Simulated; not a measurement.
# LaGe2Pt2, PBE with spin-orbit coupling: a self-consistent calculation at fixed positions

Program: an electronic-structure code (development build), plane waves with its own PAW datasets. The cell is a known structure type with other elements put in, at an estimated volume. It was generated, and needn't be a real material.

## Input

Lengths are in Å, energies in eV and positions fractional. Keys for the starting density, mixing and convergence are left out.

```yaml
crystal:
  lattice:
    - [0.0, 4.329964, 0.0]
    - [4.329964, 0.0, 0.0]
    - [2.164982, 2.164982, -5.081743]
  atoms:
    - { symbol: La, position: [0.0, 0.0, 0.0] }
    - { symbol: Ge, position: [0.39, 0.39, 0.22] }
    - { symbol: Ge, position: [0.61, 0.61, 0.78] }
    - { symbol: Pt, position: [0.75, 0.25, 0.5] }
    - { symbol: Pt, position: [0.25, 0.75, 0.5] }
kpoints:
  mp_grid: { grid: [5, 5, 4], shift: [0.0, 0.0, 0.5] }
magnetization:
  noncollinear: true
  spin_orbit: true
scf:
  occupations: { method: fermi_dirac }
hamiltonian:
  pseudopotentials: { kind: paw_fr }
  xc: pbe
basis:
  ecutwfc: 420
```

## Result

- Free energy: -39964.6786 eV per cell, -7992.9357 eV per atom (its zero depends on the PAW datasets)
- Energy extrapolated to zero smearing: -39964.6265 eV per cell
- Valence electrons: 75
- k-points at the start of the run: 30
- Spin: spinor wavefunctions, with every site's spin moment under 0.01 μB

Electrons near each atom are the smooth valence density's integral over a sphere (radii in Å: La 1.40, Ge 1.40, Pt 1.40). The spheres may overlap, only waves up to 11 Å⁻¹ are summed, and the values aren't ionic charges.

| Atom | Electrons |
|---|---|
| La 1 | 8.19 |
| Ge 2 | 13.36 |
| Ge 3 | 13.36 |
| Pt 4 | 17.06 |
| Pt 5 | 17.06 |

Long-wave Fourier components of the smooth valence density, as its integral over the cell times exp(-iG·r), in electrons:

| h k l | d, Å | Re | Im |
|---|---|---|---|
| 0 0 1 | 5.082 | -18.0 | 0.00 |
| 0 1 0 | 3.983 | -11.2 | 0.00 |
| 0 1 1 | 3.983 | -11.2 | 0.00 |
| 1 0 0 | 3.983 | -11.2 | 0.00 |
| 1 0 1 | 3.983 | -11.2 | 0.00 |
| 1 1 1 | 3.062 | 1.50 | 0.00 |
| 1 -1 0 | 3.062 | 1.51 | 0.00 |
| 0 1 2 | 2.668 | 11.8 | 0.00 |
| 0 1 -1 | 2.668 | 11.8 | 0.00 |
| 1 0 2 | 2.668 | 11.8 | 0.00 |
| 1 0 -1 | 2.668 | 11.8 | 0.00 |
| 1 1 0 | 2.623 | 25.2 | 0.00 |
| 1 1 2 | 2.623 | 25.2 | 0.00 |
| 1 -1 1 | 2.623 | 25.2 | 0.00 |

This state isn't known to be the ground state.
